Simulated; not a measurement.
# V5ZnSe, PBE with spin-orbit coupling: a self-consistent calculation at fixed positions

Program: an electronic-structure code (development build), plane waves with its own PAW datasets. The cell is a known structure type with other elements put in, at an estimated volume. It was generated, and needn't be a real material.

## Input

Lengths are in Å, energies in eV and positions fractional. Keys for the starting density, mixing and convergence are left out.

```yaml
crystal:
  lattice:
    - [3.901839, 0.0, 0.0]
    - [0.0, 3.901839, 0.0]
    - [0.0, 0.0, 6.853001]
  atoms:
    - { symbol: V, position: [0.5, 0.0, 0.7262], spin: 2, spin_axis: [0.0, 0.0, 1.0] }
    - { symbol: V, position: [0.0, 0.5, 0.7262], spin: 2, spin_axis: [0.0, 0.0, 1.0] }
    - { symbol: V, position: [0.5, 0.0, 0.2738], spin: 2, spin_axis: [0.0, 0.0, 1.0] }
    - { symbol: V, position: [0.0, 0.5, 0.2738], spin: 2, spin_axis: [0.0, 0.0, 1.0] }
    - { symbol: V, position: [0.0, 0.0, 0.0], spin: 2, spin_axis: [0.0, 0.0, 1.0] }
    - { symbol: Zn, position: [0.5, 0.5, 0.0] }
    - { symbol: Se, position: [0.0, 0.0, 0.5] }
kpoints:
  mp_grid: { grid: [5, 5, 3], shift: [0.5, 0.5, 0.5] }
magnetization:
  noncollinear: true
  spin_orbit: true
scf:
  occupations: { method: gaussian, width: 0.0818 }
hamiltonian:
  pseudopotentials: { kind: paw_fr }
  xc: pbe
basis:
  ecutwfc: 420
```

## Result

- Free energy: -23350.0083 eV per cell, -3335.7155 eV per atom (its zero depends on the PAW datasets)
- Energy extrapolated to zero smearing: -23349.9959 eV per cell
- Valence electrons: 93
- k-points at the start of the run: 12
- Spin: spinor wavefunctions
- Total spin moment of the cell: about (0.0, 0.0, 1.6) μB

Electrons near each atom are the smooth valence density's integral over a sphere (radii in Å: V 1.40, Zn 1.40, Se 1.40). The spheres may overlap, only waves up to 11 Å⁻¹ are summed, and the values aren't ionic charges. The spin moments are the program's own, under a smooth weight round each atom that overlaps its neighbours', so an atom can show some of a neighbour's spin and they needn't add up to the total.

| Atom | Electrons | Spin moment (x, y, z), μB |
|---|---|---|
| V 1 | 12.34 | 0.00, 0.00, 0.20 |
| V 2 | 12.34 | 0.00, 0.00, 0.20 |
| V 3 | 12.34 | 0.00, 0.00, 0.20 |
| V 4 | 12.34 | 0.00, 0.00, 0.20 |
| V 5 | 12.25 | 0.00, 0.00, 0.55 |
| Zn 6 | 11.69 | 0.00, 0.00, 0.00 |
| Se 7 | 15.63 | 0.00, 0.00, 0.03 |

Long-wave Fourier components of the smooth valence density, as its integral over the cell times exp(-iG·r), in electrons:

| h k l | d, Å | Re | Im |
|---|---|---|---|
| 0 0 1 | 6.853 | 1.31 | 0.00 |
| 0 1 0 | 3.902 | 12.7 | 0.00 |
| 1 0 0 | 3.902 | 12.7 | 0.00 |
| 0 0 2 | 3.426 | -5.17 | 0.00 |
| 0 1 1 | 3.391 | -11.6 | 0.00 |
| 0 1 -1 | 3.391 | -11.6 | 0.00 |
| 1 0 1 | 3.391 | -11.6 | 0.00 |
| 1 0 -1 | 3.391 | -11.6 | 0.00 |
| 1 1 0 | 2.759 | -5.09 | 0.00 |
| 1 -1 0 | 2.759 | -5.09 | 0.00 |
| 0 1 2 | 2.575 | 9.39 | 0.00 |
| 0 1 -2 | 2.575 | 9.39 | 0.00 |
| 1 0 2 | 2.575 | 9.39 | 0.00 |
| 1 0 -2 | 2.575 | 9.39 | 0.00 |

This state isn't known to be the ground state.
